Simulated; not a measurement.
# As4Mn2, r2SCAN: a self-consistent calculation at fixed positions

Program: an electronic-structure code (development build), plane waves with its own PAW datasets. The cell is a known structure type with other elements put in, then strained and with its atoms displaced. It was generated, and needn't be a real material.

## Input

Lengths are in Å, energies in eV and positions fractional. Keys for the starting density, mixing and convergence are left out.

```yaml
crystal:
  lattice:
    - [3.720147, 0.025558, -0.028986]
    - [0.025558, 3.684773, -0.065962]
    - [-0.059368, -0.1351, 7.788156]
  atoms:
    - { symbol: As, position: [0.989898, 0.512865, 0.330314] }
    - { symbol: As, position: [0.512636, 0.988941, 0.670443] }
    - { symbol: As, position: [0.001579, 0.993436, 0.991861] }
    - { symbol: As, position: [0.507113, 0.506596, 0.002303] }
    - { symbol: Mn, position: [0.01842, 0.48788, 0.734227] }
    - { symbol: Mn, position: [0.510956, 0.998929, 0.265064] }
kpoints:
  mp_grid: { grid: [5, 5, 3], shift: [0.5, 0.0, 0.5] }
magnetization:
  spin_polarized: false
scf:
  occupations: { method: fermi_dirac }
  lower_state_search: "off"
hamiltonian:
  pseudopotentials: { kind: paw }
  xc: r2scan
basis:
  ecutwfc: 500
```

## Result

- Free energy: -27261.2467 eV per cell, -4543.5411 eV per atom (its zero depends on the PAW datasets)
- Energy extrapolated to zero smearing: -27261.0679 eV per cell
- Valence electrons: 90
- k-points at the start of the run: 38
- Spin: not polarised

Electrons near each atom are the smooth valence density's integral over a sphere (radii in Å: As 1.40, Mn 1.40). The spheres may overlap, only waves up to 11 Å⁻¹ are summed, and the values aren't ionic charges.

| Atom | Electrons |
|---|---|
| As 1 | 13.94 |
| As 2 | 13.95 |
| As 3 | 14.16 |
| As 4 | 14.17 |
| Mn 5 | 14.29 |
| Mn 6 | 14.27 |

Long-wave Fourier components of the smooth valence density, as its integral over the cell times exp(-iG·r), in electrons:

| h k l | d, Å | Re | Im |
|---|---|---|---|
| 0 0 1 | 7.784 | 11.6 | 0.54 |
| 0 0 2 | 3.892 | -12.7 | 0.80 |
| 1 0 0 | 3.720 | -0.02 | 1.48 |
| 0 1 0 | 3.683 | 0.04 | 1.83 |
| 1 0 -1 | 3.376 | -2.03 | -4.21 |
| 0 1 -1 | 3.375 | -0.95 | 2.73 |
| 1 0 1 | 3.337 | 1.83 | 3.56 |
| 0 1 1 | 3.285 | 1.08 | -2.37 |
| 0 1 -2 | 2.723 | 0.12 | 11.6 |
| 1 0 -2 | 2.709 | 0.29 | -13.3 |
| 1 0 2 | 2.669 | -0.12 | 13.2 |
| 1 1 0 | 2.635 | -18.9 | 0.72 |
| 0 1 2 | 2.629 | -0.43 | -9.98 |
| 1 -1 0 | 2.600 | -18.3 | 2.09 |

This state isn't known to be the ground state.
